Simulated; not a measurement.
# Na2PtS2, PBE: a self-consistent calculation at fixed positions

Program: an electronic-structure code (development build), plane waves with its own PAW datasets. The cell is a known structure type with other elements put in, then strained and with its atoms displaced. It was generated, and needn't be a real material.

## Input

Lengths are in Å, energies in eV and positions fractional. Keys for the starting density, mixing and convergence are left out.

```yaml
crystal:
  lattice:
    - [-0.05479, 0.028972, 3.276592]
    - [4.138088, -3.285218, 1.538225]
    - [4.012924, 3.047058, -1.68123]
  atoms:
    - { symbol: Na, position: [0.490337, 0.697109, 0.658531] }
    - { symbol: Na, position: [0.485735, 0.350484, 0.311539] }
    - { symbol: Pt, position: [0.007792, 0.008417, 0.010912] }
    - { symbol: S, position: [0.730037, 0.774346, 0.239276] }
    - { symbol: S, position: [0.303983, 0.197149, 0.799077] }
kpoints:
  mp_grid: { grid: [6, 4, 4], shift: [0.0, 0.5, 0.0] }
magnetization:
  spin_polarized: false
scf:
  occupations: { method: fermi_dirac, width: 0.084 }
  lower_state_search: "off"
hamiltonian:
  pseudopotentials: { kind: paw }
  xc: pbe
basis:
  ecutwfc: 420
```

## Result

- Free energy: -17301.8759 eV per cell, -3460.3752 eV per atom (its zero depends on the PAW datasets)
- Energy extrapolated to zero smearing: -17301.8759 eV per cell
- Valence electrons: 48
- k-points at the start of the run: 48
- Spin: not polarised

Electrons near each atom are the smooth valence density's integral over a sphere (radii in Å: Na 1.40, Pt 1.40, S 1.32). The spheres may overlap, only waves up to 11 Å⁻¹ are summed, and the values aren't ionic charges.

| Atom | Electrons |
|---|---|
| Na 1 | 8.39 |
| Na 2 | 8.36 |
| Pt 3 | 18.02 |
| S 4 | 5.89 |
| S 5 | 6.21 |

Long-wave Fourier components of the smooth valence density, as the integral over the cell of the density times exp(-iG·r), in electrons:

| h k l | d, Å | Re | Im |
|---|---|---|---|
| 0 1 0 | 5.152 | 9.93 | 0.50 |
| 0 0 1 | 4.875 | 9.09 | -1.89 |
| 0 1 1 | 4.069 | 12.6 | -1.41 |
| 0 1 -1 | 3.176 | 19.3 | -4.27 |
| 1 0 -1 | 3.074 | 11.8 | 0.03 |
| 1 1 0 | 3.003 | 11.3 | -1.48 |
| 1 0 0 | 2.930 | -3.51 | -1.40 |
| 1 1 -1 | 2.892 | -3.20 | 1.76 |
| 0 2 0 | 2.576 | -0.98 | 0.49 |
| 0 2 1 | 2.548 | 21.9 | -3.99 |
| 0 1 2 | 2.445 | 20.8 | -1.19 |
| 1 -1 -1 | 2.444 | 14.5 | 1.58 |
| 0 0 2 | 2.437 | -1.24 | -1.71 |
| 1 0 -2 | 2.361 | 14.5 | -0.07 |

This state isn't known to be the ground state.
